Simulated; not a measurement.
# ZrO2, PBE0: a self-consistent calculation at fixed positions

Program: an electronic-structure code (development build), plane waves with its own PAW datasets. The cell is a crystal's, with a point defect. It was generated, and needn't be a real material.

## Input

Lengths are in Å, energies in eV and positions fractional. Keys for the starting density, mixing and convergence are left out.

```yaml
crystal:
  lattice:
    - [-0.002674, 2.494048, 2.495045]
    - [2.510577, -0.003849, 2.496219]
    - [2.496155, 2.4808, 0.010573]
  atoms:
    - { symbol: Zr, position: [0.022829, 0.027976, 0.001578] }
    - { symbol: O, position: [0.285993, 0.215773, 0.238906] }
    - { symbol: O, position: [0.772774, 0.738648, 0.711446] }
kpoints:
  mp_grid: { grid: [4, 4, 4], shift: [0, 0, 0] }
magnetization:
  spin_polarized: false
scf:
  occupations: { method: gaussian, width: 0.0274 }
hamiltonian:
  pseudopotentials: { kind: paw }
  xc: pbe0
basis:
  ecutwfc: 420
```

## Result

The hybrid ran on the mesh above. Its free energy and density were then corrected to a 6×6×6 mesh, by adding the change that a PBE run showed between the two meshes.

- Free energy: -5325.5920 eV per cell, -1775.1973 eV per atom (its zero depends on the PAW datasets)
- Valence electrons: 24
- k-points at the start of the run: 36
- Spin: not polarised

Electrons near each atom are the smooth valence density's integral over a sphere (radii in Å: Zr 1.40, O 0.95). The spheres may overlap, only waves up to 11 Å⁻¹ are summed, and the values aren't ionic charges.

| Atom | Electrons |
|---|---|
| Zr 1 | 10.47 |
| O 2 | 5.91 |
| O 3 | 5.91 |

Long-wave Fourier components of the smooth valence density, as its integral over the cell times exp(-iG·r), in electrons:

| h k l | d, Å | Re | Im |
|---|---|---|---|
| 0 1 0 | 2.888 | 6.16 | -0.87 |
| 1 0 0 | 2.886 | 5.19 | -0.74 |
| 1 1 1 | 2.882 | 5.79 | -1.72 |
| 0 0 1 | 2.866 | 4.80 | -0.16 |
| 0 1 1 | 2.505 | -3.11 | -3.27 |
| 1 1 0 | 2.490 | -3.62 | -1.14 |
| 1 0 1 | 2.489 | -3.38 | -0.49 |
| 1 -1 0 | 1.772 | 7.23 | -1.57 |
| 1 2 1 | 1.770 | 7.06 | 0.15 |
| 2 1 1 | 1.764 | 7.17 | -1.43 |
| 1 0 -1 | 1.762 | 7.11 | -2.01 |
| 1 1 2 | 1.760 | 7.05 | 0.57 |
| 0 1 -1 | 1.757 | 7.31 | -0.45 |
| 0 2 1 | 1.513 | 1.19 | -0.59 |

This state isn't known to be the ground state.
